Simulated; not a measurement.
# Nb2Ni6, r2SCAN: a self-consistent calculation at fixed positions

Program: an electronic-structure code (development build), plane waves with its own PAW datasets. The cell is a known structure type with other elements put in, at an estimated volume. It was generated, and needn't be a real material.

## Input

Lengths are in Å, energies in eV and positions fractional. Keys for the starting density, mixing and convergence are left out.

```yaml
crystal:
  lattice:
    - [5.15162, 0.0, 0.0]
    - [0.0, 4.282915, 0.0]
    - [0.0, 0.0, 4.565749]
  atoms:
    - { symbol: Nb, position: [0.0, 0.0, 0.667] }
    - { symbol: Nb, position: [0.5, 0.5, 0.333] }
    - { symbol: Ni, position: [0.25, 0.0, 0.167] }
    - { symbol: Ni, position: [0.75, 0.0, 0.167] }
    - { symbol: Ni, position: [0.75, 0.5, 0.833] }
    - { symbol: Ni, position: [0.25, 0.5, 0.833] }
    - { symbol: Ni, position: [0.0, 0.5, 0.333] }
    - { symbol: Ni, position: [0.5, 0.0, 0.667] }
kpoints:
  mp_grid: { grid: [4, 4, 4], shift: [0.5, 0.0, 0.0] }
magnetization:
  spin_polarized: false
scf:
  occupations: { method: fermi_dirac }
  lower_state_search: "off"
hamiltonian:
  pseudopotentials: { kind: paw }
  xc: r2scan
basis:
  ecutwfc: 500
```

## Result

- Free energy: -44201.1344 eV per cell, -5525.1418 eV per atom (its zero depends on the PAW datasets)
- Energy extrapolated to zero smearing: -44201.0523 eV per cell
- Valence electrons: 134
- k-points at the start of the run: 18
- Spin: not polarised

Electrons near each atom are the smooth valence density's integral over a sphere (radii in Å: Nb 1.40, Ni 1.38). The spheres may overlap, only waves up to 11 Å⁻¹ are summed, and the values aren't ionic charges.

| Atom | Electrons |
|---|---|
| Nb 1 | 11.50 |
| Nb 2 | 11.50 |
| Ni 3 | 17.97 |
| Ni 4 | 17.97 |
| Ni 5 | 17.97 |
| Ni 6 | 17.97 |
| Ni 7 | 17.92 |
| Ni 8 | 17.92 |

Long-wave Fourier components of the smooth valence density, as its integral over the cell times exp(-iG·r), in electrons:

| h k l | d, Å | Re | Im |
|---|---|---|---|
| 0 0 1 | 4.566 | 6.22 | 0.00 |
| 1 0 1 | 3.417 | 0.00 | -11.7 |
| 1 0 -1 | 3.417 | 0.00 | 11.7 |
| 1 1 0 | 3.293 | -13.6 | 0.00 |
| 1 -1 0 | 3.293 | -13.6 | 0.00 |
| 0 1 1 | 3.124 | 0.00 | -12.0 |
| 0 1 -1 | 3.124 | 0.00 | 12.0 |
| 1 1 1 | 2.671 | 6.99 | 0.00 |
| 1 1 -1 | 2.671 | 6.99 | 0.00 |
| 1 -1 1 | 2.671 | 6.99 | 0.00 |
| 1 -1 -1 | 2.671 | 6.99 | 0.00 |
| 2 0 0 | 2.576 | -13.9 | 0.00 |
| 0 0 2 | 2.283 | -39.6 | 0.00 |
| 2 0 1 | 2.243 | -38.7 | 0.00 |

This state isn't known to be the ground state.
